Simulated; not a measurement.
# CrF2, PBE: a self-consistent calculation at fixed positions

Program: an electronic-structure code (development build), plane waves with its own PAW datasets. The system is an isolated atom, molecule or cluster in a periodic box.

## Input

Lengths are in Å, energies in eV and positions fractional. Keys for the starting density, mixing and convergence are left out.

```yaml
crystal:
  lattice:
    - [12.669644, 0.0, 0.0]
    - [0.0, 10.751808, 0.0]
    - [0.0, 0.0, 11.603402]
  atoms:
    - { symbol: Cr, position: [0.504255295, 0.47890177, 0.561208234], spin: 3 }
    - { symbol: F, position: [0.59813572, 0.526453844, 0.438791766] }
    - { symbol: F, position: [0.40186428, 0.473546156, 0.467165548] }
kpoints:
  mp_grid: { grid: [1, 1, 1], shift: [0.0, 0.0, 0.0] }
magnetization:
  spin_polarized: true
scf:
  occupations: { method: fermi_dirac }
hamiltonian:
  pseudopotentials: { kind: paw }
  xc: pbe
basis:
  ecutwfc: 420
```

## Result

- Free energy: -4992.3779 eV per cell, -1664.1260 eV per atom (its zero depends on the PAW datasets)
- Energy extrapolated to zero smearing: -4992.3772 eV per cell
- Valence electrons: 28
- k-points at the start of the run: 1
- Spin: collinear
- Total spin moment of the cell: about 4.0 μB

Electrons near each atom are the smooth valence density's integral over a sphere (radii in Å: Cr 1.40, F 0.96). The spheres may overlap, only waves up to 11 Å⁻¹ are summed, and the values aren't ionic charges. The spin moments are the program's own, from other spheres that don't overlap.

| Atom | Electrons | Spin moment, μB |
|---|---|---|
| Cr 1 | 13.71 | 2.52 |
| F 2 | 6.63 | -0.01 |
| F 3 | 6.73 | 0.03 |

Long-wave Fourier components of the smooth valence density, as its integral over the cell times exp(-iG·r), in electrons:

| h k l | d, Å | Re | Im |
|---|---|---|---|
| 1 0 0 | 12.670 | -24.8 | 0.39 |
| 0 0 1 | 11.603 | -25.7 | 0.60 |
| 0 1 0 | 10.752 | -26.9 | -1.67 |
| 1 0 1 | 8.557 | 23.3 | -1.48 |
| 1 0 -1 | 8.557 | 22.1 | 1.19 |
| 1 1 0 | 8.198 | 22.5 | 1.27 |
| 1 -1 0 | 8.198 | 25.1 | -2.01 |
| 0 1 1 | 7.887 | 25.5 | 1.00 |
| 0 1 -1 | 7.887 | 23.9 | 2.14 |
| 1 1 1 | 6.695 | -21.9 | 0.28 |
| 1 1 -1 | 6.695 | -19.3 | -3.08 |
| 1 -1 1 | 6.695 | -22.9 | 2.53 |
| 1 -1 -1 | 6.695 | -23.2 | 0.79 |
| 2 0 0 | 6.335 | 16.6 | -0.71 |

This state isn't known to be the ground state.
